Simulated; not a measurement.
# Bi2Ta2O10P2, a composed functional: a self-consistent calculation at fixed positions

Program: an electronic-structure code (development build), plane waves with its own PAW datasets. The cell is a known structure type with other elements put in, at an estimated volume. It was generated, and needn't be a real material.

## Input

Lengths are in Å, energies in eV and positions fractional. Keys for the starting density, mixing and convergence are left out.

```yaml
crystal:
  lattice:
    - [3.858205, 5.547866, 0.0]
    - [-3.659808, 5.547866, 0.0]
    - [-1.851234, -0.546312, 4.86158]
  atoms:
    - { symbol: Bi, position: [0.9552, 0.275, 0.8972] }
    - { symbol: Bi, position: [0.0448, 0.725, 0.1028] }
    - { symbol: Ta, position: [0.725, 0.1388, 0.323] }
    - { symbol: Ta, position: [0.275, 0.8612, 0.677] }
    - { symbol: O, position: [0.926, 0.003, 0.7331] }
    - { symbol: O, position: [0.074, 0.997, 0.2669] }
    - { symbol: P, position: [0.3761, 0.3219, 0.6492] }
    - { symbol: P, position: [0.6239, 0.6781, 0.3508] }
    - { symbol: O, position: [0.236, 0.555, 0.614] }
    - { symbol: O, position: [0.764, 0.445, 0.386] }
    - { symbol: O, position: [0.2954, 0.1625, 0.757] }
    - { symbol: O, position: [0.7046, 0.8375, 0.243] }
    - { symbol: O, position: [0.458, 0.25, 0.399] }
    - { symbol: O, position: [0.542, 0.75, 0.601] }
    - { symbol: O, position: [0.5919, 0.2893, 0.9002] }
    - { symbol: O, position: [0.4081, 0.7107, 0.0998] }
kpoints:
  mp_grid: { grid: [3, 3, 4], shift: [0.0, 0.5, 0.5] }
magnetization:
  spin_polarized: false
scf:
  occupations: { method: fermi_dirac, width: 0.0872 }
  lower_state_search: "off"
hamiltonian:
  pseudopotentials: { kind: paw }
  xc: { exchange: r2scan, correlation: pbesol }
basis:
  ecutwfc: 500
```

## Result

- Free energy: -51986.5041 eV per cell, -3249.1565 eV per atom (its zero depends on the PAW datasets)
- Energy extrapolated to zero smearing: -51986.3932 eV per cell
- Valence electrons: 126
- k-points at the start of the run: 18
- Spin: not polarised

Electrons near each atom are the smooth valence density's integral over a sphere (radii in Å: Bi 1.40, Ta 1.40, O 0.95, P 1.39). The spheres may overlap, only waves up to 11 Å⁻¹ are summed, and the values aren't ionic charges.

| Atom | Electrons |
|---|---|
| Bi 1 | 12.84 |
| Bi 2 | 12.84 |
| Ta 3 | 11.62 |
| Ta 4 | 11.62 |
| O 5 | 5.81 |
| O 6 | 5.81 |
| P 7 | 10.00 |
| P 8 | 10.00 |
| O 9 | 6.08 |
| O 10 | 6.08 |
| O 11 | 6.04 |
| O 12 | 6.04 |
| O 13 | 5.99 |
| O 14 | 5.99 |
| O 15 | 5.98 |
| O 16 | 5.98 |

Long-wave Fourier components of the smooth valence density, as its integral over the cell times exp(-iG·r), in electrons:

| h k l | d, Å | Re | Im |
|---|---|---|---|
| 0 1 0 | 5.990 | 10.3 | 0.00 |
| 1 0 0 | 5.867 | 2.93 | 0.00 |
| 1 1 0 | 5.513 | 21.5 | 0.00 |
| 0 0 1 | 4.862 | -2.74 | 0.00 |
| 1 0 -1 | 4.639 | -3.71 | 0.00 |
| 0 1 1 | 4.319 | 8.74 | 0.00 |
| 1 1 -1 | 3.867 | -10.0 | 0.00 |
| 1 -1 0 | 3.515 | -6.66 | 0.00 |
| 1 -1 -1 | 3.496 | 0.11 | 0.00 |
| 1 1 1 | 3.460 | 14.3 | 0.00 |
| 0 1 -1 | 3.395 | -10.7 | 0.00 |
| 1 2 0 | 3.288 | 10.7 | 0.00 |
| 2 1 0 | 3.227 | 8.42 | 0.00 |
| 1 0 1 | 3.223 | 32.7 | 0.00 |

This state isn't known to be the ground state.
